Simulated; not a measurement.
# SrHgBr3, PBE: a self-consistent calculation at fixed positions

Program: an electronic-structure code (development build), plane waves with its own PAW datasets. The cell is a known structure type with other elements put in, at an estimated volume. It was generated, and needn't be a real material.

## Input

Lengths are in Å, energies in eV and positions fractional. Keys for the starting density, mixing and convergence are left out.

```yaml
crystal:
  lattice:
    - [5.716158, 0.0, 0.0]
    - [0.0, 5.716158, 0.0]
    - [0.0, 0.0, 5.716158]
  atoms:
    - { symbol: Sr, position: [0.0, 0.0, 0.0] }
    - { symbol: Hg, position: [0.5, 0.5, 0.5] }
    - { symbol: Br, position: [0.0, 0.5, 0.5] }
    - { symbol: Br, position: [0.5, 0.0, 0.5] }
    - { symbol: Br, position: [0.5, 0.5, 0.0] }
kpoints:
  mp_grid: { grid: [3, 3, 3], shift: [0.0, 0.0, 0.0] }
magnetization:
  spin_polarized: false
scf:
  occupations: { method: fermi_dirac }
  lower_state_search: "off"
hamiltonian:
  pseudopotentials: { kind: paw }
  xc: pbe
basis:
  ecutwfc: 420
```

## Result

- Free energy: -25711.5244 eV per cell, -5142.3049 eV per atom (its zero depends on the PAW datasets)
- Energy extrapolated to zero smearing: -25711.4819 eV per cell
- Valence electrons: 51
- k-points at the start of the run: 4
- Spin: not polarised

Electrons near each atom are the smooth valence density's integral over a sphere (radii in Å: Sr 1.40, Hg 1.40, Br 1.40). The spheres may overlap, only waves up to 11 Å⁻¹ are summed, and the values aren't ionic charges.

| Atom | Electrons |
|---|---|
| Sr 1 | 7.79 |
| Hg 2 | 18.54 |
| Br 3 | 6.04 |
| Br 4 | 6.04 |
| Br 5 | 6.04 |

Long-wave Fourier components of the smooth valence density, as its integral over the cell times exp(-iG·r), in electrons:

| h k l | d, Å | Re | Im |
|---|---|---|---|
| 0 0 1 | 5.716 | -15.7 | 0.00 |
| 0 1 0 | 5.716 | -15.7 | 0.00 |
| 1 0 0 | 5.716 | -15.7 | 0.00 |
| 0 1 1 | 4.042 | 16.7 | 0.00 |
| 0 1 -1 | 4.042 | 16.7 | 0.00 |
| 1 0 1 | 4.042 | 16.7 | 0.00 |
| 1 0 -1 | 4.042 | 16.7 | 0.00 |
| 1 1 0 | 4.042 | 16.7 | 0.00 |
| 1 -1 0 | 4.042 | 16.7 | 0.00 |
| 1 1 1 | 3.300 | 1.70 | 0.00 |
| 1 1 -1 | 3.300 | 1.70 | 0.00 |
| 1 -1 1 | 3.300 | 1.70 | 0.00 |
| 1 -1 -1 | 3.300 | 1.70 | 0.00 |
| 0 0 2 | 2.858 | 24.1 | 0.00 |

This state isn't known to be the ground state.
